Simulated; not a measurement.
# IrO6Sr2Ca, PBE: a self-consistent calculation at fixed positions

Program: an electronic-structure code (development build), plane waves with its own PAW datasets. The cell is a known structure type with other elements put in, then strained and with its atoms displaced. It was generated, and needn't be a real material.

## Input

Lengths are in Å, energies in eV and positions fractional. Keys for the starting density, mixing and convergence are left out.

```yaml
crystal:
  lattice:
    - [-0.001474, 4.106561, 4.126453]
    - [4.071799, 0.01297, 4.112009]
    - [4.086977, 4.107295, -0.002208]
  atoms:
    - { symbol: Ir, position: [0.501102, 0.508803, 0.486245] }
    - { symbol: O, position: [0.723081, 0.269952, 0.2712] }
    - { symbol: O, position: [0.259202, 0.728192, 0.278306] }
    - { symbol: O, position: [0.270375, 0.737143, 0.736411] }
    - { symbol: O, position: [0.743868, 0.27152, 0.737795] }
    - { symbol: O, position: [0.255394, 0.27031, 0.733984] }
    - { symbol: O, position: [0.734095, 0.736416, 0.264119] }
    - { symbol: Sr, position: [0.25907, 0.251963, 0.233581] }
    - { symbol: Sr, position: [0.768218, 0.738575, 0.749012] }
    - { symbol: Ca, position: [0.004656, 0.998447, 0.005814] }
kpoints:
  mp_grid: { grid: [4, 4, 4], shift: [0.0, 0.5, 0.5] }
magnetization:
  spin_polarized: false
scf:
  occupations: { method: fermi_dirac }
  lower_state_search: "off"
hamiltonian:
  pseudopotentials: { kind: paw }
  xc: pbe
basis:
  ecutwfc: 420
```

## Result

- Free energy: -24250.8440 eV per cell, -2425.0844 eV per atom (its zero depends on the PAW datasets)
- Energy extrapolated to zero smearing: -24250.7308 eV per cell
- Valence electrons: 83
- k-points at the start of the run: 32
- Spin: not polarised

Electrons near each atom are the smooth valence density's integral over a sphere (radii in Å: Ir 1.40, O 0.95, Sr 1.40, Ca 1.40). The spheres may overlap, only waves up to 11 Å⁻¹ are summed, and the values aren't ionic charges.

| Atom | Electrons |
|---|---|
| Ir 1 | 17.00 |
| O 2 | 5.73 |
| O 3 | 5.75 |
| O 4 | 5.68 |
| O 5 | 5.64 |
| O 6 | 5.66 |
| O 7 | 5.70 |
| Sr 8 | 7.96 |
| Sr 9 | 7.97 |
| Ca 10 | 9.10 |

Long-wave Fourier components of the smooth valence density, as its integral over the cell times exp(-iG·r), in electrons:

| h k l | d, Å | Re | Im |
|---|---|---|---|
| 0 0 1 | 4.742 | -8.37 | -1.15 |
| 1 0 0 | 4.740 | -7.95 | -0.23 |
| 1 1 1 | 4.738 | -7.94 | -0.66 |
| 0 1 0 | 4.718 | -9.79 | 0.78 |
| 1 1 0 | 4.120 | 17.4 | -0.43 |
| 1 0 1 | 4.100 | 17.4 | 1.89 |
| 0 1 1 | 4.080 | 17.6 | -1.08 |
| 2 1 1 | 2.911 | 15.0 | -0.98 |
| 1 0 -1 | 2.905 | 15.2 | -2.34 |
| 0 1 -1 | 2.902 | 15.2 | -1.47 |
| 1 1 2 | 2.897 | 15.1 | 2.59 |
| 1 2 1 | 2.893 | 15.1 | -0.36 |
| 1 -1 0 | 2.887 | 15.1 | -0.59 |
| 2 1 0 | 2.485 | -2.54 | 0.38 |

This state isn't known to be the ground state.
